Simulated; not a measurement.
# YbNi2Ge2, PBE: a self-consistent calculation at fixed positions

Program: an electronic-structure code (development build), plane waves with its own PAW datasets. The cell is strained, with displaced atoms. It was generated, and needn't be a real material.

## Input

Lengths are in Å, energies in eV and positions fractional. Keys for the starting density, mixing and convergence are left out.

```yaml
crystal:
  lattice:
    - [-0.069154, 4.061128, -0.005154]
    - [3.981315, -0.069154, 0.050819]
    - [1.894268, 2.002256, -4.613624]
  atoms:
    - { symbol: Yb, position: [0.990001, 0.994411, 0.993851] }
    - { symbol: Ni, position: [0.759828, 0.320193, 0.459483] }
    - { symbol: Ni, position: [0.249739, 0.669776, 0.52567] }
    - { symbol: Ge, position: [0.331432, 0.393283, 0.241059] }
    - { symbol: Ge, position: [0.585859, 0.597688, 0.773005] }
kpoints:
  mp_grid: { grid: [5, 5, 4], shift: [0.0, 0.0, 0.0] }
magnetization:
  spin_polarized: false
scf:
  occupations: { method: gaussian, width: 0.0806 }
  lower_state_search: "off"
hamiltonian:
  pseudopotentials: { kind: paw }
  xc: pbe
basis:
  ecutwfc: 420
```

## Result

- Free energy: -34065.5884 eV per cell, -6813.1177 eV per atom (its zero depends on the PAW datasets)
- Energy extrapolated to zero smearing: -34065.5799 eV per cell
- Valence electrons: 88
- k-points at the start of the run: 51
- Spin: not polarised

Electrons near each atom are the smooth valence density's integral over a sphere (radii in Å: Yb 1.40, Ni 1.38, Ge 1.40). The spheres may overlap, only waves up to 11 Å⁻¹ are summed, and the values aren't ionic charges.

| Atom | Electrons |
|---|---|
| Yb 1 | 22.17 |
| Ni 2 | 18.11 |
| Ni 3 | 18.17 |
| Ge 4 | 13.84 |
| Ge 5 | 13.65 |

Long-wave Fourier components of the smooth valence density, as the integral over the cell of the density times exp(-iG·r), in electrons:

| h k l | d, Å | Re | Im |
|---|---|---|---|
| 0 0 1 | 4.635 | -8.71 | -0.78 |
| 1 0 1 | 3.721 | 6.99 | -1.69 |
| 1 0 0 | 3.716 | 4.74 | -2.76 |
| 0 1 0 | 3.691 | -12.6 | -0.27 |
| 0 1 1 | 3.622 | 11.4 | 2.18 |
| 1 -1 0 | 2.891 | 10.1 | 6.28 |
| 1 1 1 | 2.794 | 8.42 | 5.43 |
| 1 -1 1 | 2.476 | 38.2 | 1.44 |
| 0 1 -1 | 2.472 | 38.6 | 0.35 |
| 1 0 2 | 2.461 | 14.1 | 3.02 |
| 1 0 -1 | 2.457 | 19.0 | 4.10 |
| 1 -1 -1 | 2.431 | 36.7 | -3.00 |
| 1 1 0 | 2.411 | 37.2 | 2.00 |
| 0 1 2 | 2.410 | 23.8 | 0.74 |

This state isn't known to be the ground state. Spin polarisation was switched off, and a magnetic state may lie much lower.
